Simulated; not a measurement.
# La2Se6Yb2S, r2SCAN: a self-consistent calculation at fixed positions

Program: an electronic-structure code (development build), plane waves with its own PAW datasets. The cell is a crystal's, with a point defect. It was generated, and needn't be a real material.

## Input

Lengths are in Å, energies in eV and positions fractional. Keys for the starting density, mixing and convergence are left out.

```yaml
crystal:
  lattice:
    - [4.104979, 0.023625, 0.136763]
    - [2.014409, -6.614639, 0.225886]
    - [-0.334433, 0.238939, -10.568262]
  atoms:
    - { symbol: La, position: [0.739383, 0.515504, 0.760942] }
    - { symbol: La, position: [0.234505, 0.487368, 0.264416] }
    - { symbol: Se, position: [0.051408, 0.853622, 0.740204] }
    - { symbol: Se, position: [0.949694, 0.17165, 0.243491] }
    - { symbol: Yb, position: [0.990499, 0.013447, 0.991574] }
    - { symbol: Yb, position: [0.002878, 0.013998, 0.503345] }
    - { symbol: Se, position: [0.335335, 0.287622, 0.943329] }
    - { symbol: Se, position: [0.668906, 0.695602, 0.428989] }
    - { symbol: Se, position: [0.619109, 0.708321, 0.059835] }
    - { symbol: Se, position: [0.336514, 0.29186, 0.560068] }
    - { symbol: S, position: [0.418705, 0.03922, 0.744947] }
kpoints:
  mp_grid: { grid: [5, 3, 2], shift: [0.0, 0.5, 0.0] }
magnetization:
  spin_polarized: false
scf:
  occupations: { method: fermi_dirac }
  lower_state_search: standard
hamiltonian:
  pseudopotentials: { kind: paw }
  xc: r2scan
total_charge: 1
basis:
  ecutwfc: 500
```

## Result

- Free energy: -73942.7145 eV per cell, -6722.0650 eV per atom (its zero depends on the PAW datasets)
- Energy extrapolated to zero smearing: -73942.5505 eV per cell
- Valence electrons: 171
- k-points at the start of the run: 16
- Spin: not polarised

Electrons near each atom are the smooth valence density's integral over a sphere (radii in Å: La 1.40, Se 1.40, Yb 1.40, S 1.32). The spheres may overlap, only waves up to 11 Å⁻¹ are summed, and the values aren't ionic charges.

| Atom | Electrons |
|---|---|
| La 1 | 8.05 |
| La 2 | 8.09 |
| Se 3 | 15.29 |
| Se 4 | 15.15 |
| Yb 5 | 21.96 |
| Yb 6 | 21.96 |
| Se 7 | 15.04 |
| Se 8 | 15.06 |
| Se 9 | 14.96 |
| Se 10 | 15.08 |
| S 11 | 5.31 |

Long-wave Fourier components of the smooth valence density, as its integral over the cell times exp(-iG·r), in electrons:

| h k l | d, Å | Re | Im |
|---|---|---|---|
| 0 0 1 | 10.542 | -0.19 | 5.77 |
| 0 1 0 | 6.621 | 30.9 | -6.45 |
| 0 1 -1 | 5.729 | 4.19 | -9.26 |
| 0 1 1 | 5.492 | -2.20 | 8.21 |
| 0 0 2 | 5.271 | 34.0 | 1.42 |
| 0 1 -2 | 4.221 | 23.6 | 0.39 |
| 0 1 2 | 4.033 | 21.0 | -5.99 |
| 1 0 0 | 3.930 | 29.9 | -2.99 |
| 1 1 0 | 3.900 | 20.0 | -8.07 |
| 1 1 -1 | 3.752 | 19.9 | -1.62 |
| 1 0 -1 | 3.743 | -17.3 | 1.97 |
| 1 0 1 | 3.625 | 11.0 | -0.44 |
| 1 1 1 | 3.571 | -16.6 | -2.47 |
| 0 0 3 | 3.514 | 4.24 | 0.06 |

This state isn't known to be the ground state.
